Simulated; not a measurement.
# B4Pr2, PBE: a self-consistent calculation at fixed positions

Program: an electronic-structure code (development build), plane waves with its own PAW datasets. The cell is a known structure type with other elements put in, then strained and with its atoms displaced. It was generated, and needn't be a real material.

## Input

Lengths are in Å, energies in eV and positions fractional. Keys for the starting density, mixing and convergence are left out.

```yaml
crystal:
  lattice:
    - [0.009695, 3.681358, 0.00987]
    - [3.780054, 0.009695, 0.017572]
    - [1.865919, 1.829263, -6.163929]
  atoms:
    - { symbol: B, position: [0.409369, 0.466192, 0.186023] }
    - { symbol: B, position: [0.20101, 0.65387, 0.662393] }
    - { symbol: B, position: [0.315452, 0.872466, 0.318815] }
    - { symbol: B, position: [0.550868, 0.610186, 0.831039] }
    - { symbol: Pr, position: [0.006874, 0.966932, 0.041147] }
    - { symbol: Pr, position: [0.724552, 0.243176, 0.463386] }
kpoints:
  mp_grid: { grid: [5, 5, 3], shift: [0.0, 0.0, 0.5] }
magnetization:
  spin_polarized: false
scf:
  occupations: { method: fermi_dirac }
  lower_state_search: "off"
hamiltonian:
  pseudopotentials: { kind: paw }
  xc: pbe
basis:
  ecutwfc: 420
```

## Result

- Free energy: -14491.5076 eV per cell, -2415.2513 eV per atom (its zero depends on the PAW datasets)
- Energy extrapolated to zero smearing: -14491.2246 eV per cell
- Valence electrons: 38
- k-points at the start of the run: 38
- Spin: not polarised

Electrons near each atom are the smooth valence density's integral over a sphere (radii in Å: B 1.15, Pr 1.40). The spheres may overlap, only waves up to 11 Å⁻¹ are summed, and the values aren't ionic charges.

| Atom | Electrons |
|---|---|
| B 1 | 2.81 |
| B 2 | 2.54 |
| B 3 | 2.83 |
| B 4 | 2.52 |
| Pr 5 | 10.62 |
| Pr 6 | 10.62 |

Long-wave Fourier components of the smooth valence density, as its integral over the cell times exp(-iG·r), in electrons:

| h k l | d, Å | Re | Im |
|---|---|---|---|
| 0 0 1 | 6.177 | -0.24 | -5.32 |
| 0 1 0 | 3.624 | 4.42 | -2.11 |
| 0 1 1 | 3.605 | 2.43 | 4.06 |
| 1 0 0 | 3.533 | 2.53 | 2.87 |
| 1 0 1 | 3.523 | 6.51 | -6.05 |
| 0 0 2 | 3.089 | 6.76 | -0.30 |
| 0 1 -1 | 2.798 | 5.34 | 7.58 |
| 0 1 2 | 2.772 | 7.47 | -5.63 |
| 1 0 -1 | 2.752 | 4.43 | -3.50 |
| 1 0 2 | 2.737 | 1.73 | 1.90 |
| 1 1 1 | 2.644 | 0.32 | -2.58 |
| 1 -1 0 | 2.631 | -0.16 | -0.94 |
| 1 1 0 | 2.440 | 9.61 | 1.12 |
| 1 -1 1 | 2.422 | 7.79 | -0.28 |

This state isn't known to be the ground state.
